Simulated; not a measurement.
# O3LaV, r2SCAN: a self-consistent calculation at fixed positions

Program: an electronic-structure code (development build), plane waves with its own PAW datasets. The cell is strained, with displaced atoms. It was generated, and needn't be a real material.

## Input

Lengths are in Å, energies in eV and positions fractional. Keys for the starting density, mixing and convergence are left out.

```yaml
crystal:
  lattice:
    - [3.895884, -0.025285, -0.025279]
    - [-0.025285, 3.971984, 0.029005]
    - [-0.025279, 0.029005, 3.944566]
  atoms:
    - { symbol: O, position: [0.512968, 0.504179, 0.999307] }
    - { symbol: O, position: [0.008037, 0.492741, 0.493812] }
    - { symbol: O, position: [0.495003, 0.994735, 0.49975] }
    - { symbol: La, position: [0.002849, 0.991113, 0.001614] }
    - { symbol: V, position: [0.498044, 0.507368, 0.49814] }
kpoints:
  mp_grid: { grid: [5, 5, 5], shift: [0.0, 0.0, 0.0] }
magnetization:
  spin_polarized: true
scf:
  occupations: { method: gaussian, width: 0.0393 }
hamiltonian:
  pseudopotentials: { kind: paw }
  xc: r2scan
basis:
  ecutwfc: 500
```

## Result

- Free energy: -10895.7315 eV per cell, -2179.1463 eV per atom (its zero depends on the PAW datasets)
- Energy extrapolated to zero smearing: -10895.7310 eV per cell
- Valence electrons: 42
- k-points at the start of the run: 63
- Spin: collinear
- Total spin moment of the cell: about 2.0 μB

Electrons near each atom are the smooth valence density's integral over a sphere (radii in Å: O 0.95, La 1.40, V 1.40). The spheres may overlap, only waves up to 11 Å⁻¹ are summed, and the values aren't ionic charges. The spin moments are the program's own, from other spheres that don't overlap.

| Atom | Electrons | Spin moment, μB |
|---|---|---|
| O 1 | 5.76 | 0.00 |
| O 2 | 5.77 | -0.01 |
| O 3 | 5.76 | 0.04 |
| La 4 | 8.05 | 0.06 |
| V 5 | 13.22 | 1.39 |

Long-wave Fourier components of the smooth valence density, as the integral over the cell of the density times exp(-iG·r), in electrons:

| h k l | d, Å | Re | Im |
|---|---|---|---|
| 0 1 0 | 3.971 | -9.08 | 0.85 |
| 0 0 1 | 3.944 | -9.13 | -0.36 |
| 1 0 0 | 3.895 | -9.15 | -0.23 |
| 0 1 1 | 2.819 | 7.09 | 0.20 |
| 1 -1 0 | 2.799 | 7.04 | 0.39 |
| 1 0 -1 | 2.789 | 7.06 | 0.88 |
| 0 1 -1 | 2.778 | 6.94 | -0.20 |
| 1 1 0 | 2.763 | 6.90 | -0.86 |
| 1 0 1 | 2.754 | 6.91 | 0.62 |
| 1 -1 -1 | 2.304 | 6.50 | -1.19 |
| 1 1 1 | 2.264 | 6.30 | 0.20 |
| 1 1 -1 | 2.262 | 6.28 | 0.07 |
| 1 -1 1 | 2.262 | 6.31 | -1.04 |
| 0 2 0 | 1.986 | 15.9 | -0.05 |

This state isn't known to be the ground state.
